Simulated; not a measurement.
# Sn2Lu2Ag2, a composed functional: a self-consistent calculation at fixed positions

Program: an electronic-structure code (development build), plane waves with its own PAW datasets. The cell is strained, with displaced atoms. It was generated, and needn't be a real material.

## Input

Lengths are in Å, energies in eV and positions fractional. Keys for the starting density, mixing and convergence are left out.

```yaml
crystal:
  lattice:
    - [4.505835, 0.036871, 0.083675]
    - [-2.220986, 4.004987, -0.005764]
    - [0.130559, 0.064992, 7.245997]
  atoms:
    - { symbol: Sn, position: [0.323468, 0.659512, 0.270425] }
    - { symbol: Sn, position: [0.681764, 0.350904, 0.792711] }
    - { symbol: Lu, position: [0.011833, 0.009966, 0.002746] }
    - { symbol: Lu, position: [0.979816, 0.990432, 0.489018] }
    - { symbol: Ag, position: [0.351585, 0.666167, 0.681491] }
    - { symbol: Ag, position: [0.614186, 0.313005, 0.17699] }
kpoints:
  mp_grid: { grid: [3, 3, 2], shift: [0, 0, 0] }
magnetization:
  spin_polarized: false
scf:
  occupations: { method: fermi_dirac }
hamiltonian:
  pseudopotentials: { kind: paw }
  xc:
    exchange: pbe
    correlation: pbe
    exx: { coeff: 0.281, omega: 0.332 }
basis:
  ecutwfc: 420
```

## Result

The hybrid ran on the mesh above. Its free energy and density were then corrected to a 5×5×3 mesh, by adding the change that a PBE run showed between the two meshes.

- Free energy: -56713.2788 eV per cell, -9452.2131 eV per atom (its zero depends on the PAW datasets)
- Valence electrons: 116
- k-points at the start of the run: 10
- Spin: not polarised

Electrons near each atom are the smooth valence density's integral over a sphere (radii in Å: Sn 1.40, Lu 1.40, Ag 1.40). The spheres may overlap, only waves up to 11 Å⁻¹ are summed, and the values aren't ionic charges.

| Atom | Electrons |
|---|---|
| Sn 1 | 12.52 |
| Sn 2 | 12.48 |
| Lu 3 | 22.86 |
| Lu 4 | 22.79 |
| Ag 5 | 18.29 |
| Ag 6 | 18.40 |

Long-wave Fourier components of the smooth valence density, as the integral over the cell of the density times exp(-iG·r), in electrons:

| h k l | d, Å | Re | Im |
|---|---|---|---|
| 0 0 1 | 7.242 | 2.23 | -2.10 |
| 0 1 0 | 4.023 | 14.7 | -0.54 |
| 1 0 0 | 3.956 | 10.3 | -1.02 |
| 1 -1 0 | 3.904 | 18.5 | 0.48 |
| 0 0 2 | 3.621 | 2.32 | -12.9 |
| 0 1 1 | 3.543 | -7.77 | -19.7 |
| 1 0 1 | 3.533 | 0.66 | 9.03 |
| 0 1 -1 | 3.491 | 7.35 | -12.5 |
| 1 -1 1 | 3.470 | -7.93 | -18.1 |
| 1 0 -1 | 3.414 | -3.74 | 7.57 |
| 1 -1 -1 | 3.404 | 7.64 | -13.4 |
| 1 0 2 | 2.727 | 44.6 | 14.4 |
| 0 1 2 | 2.715 | 46.6 | 5.38 |
| 1 -1 2 | 2.686 | 44.5 | 5.19 |

This state isn't known to be the ground state.
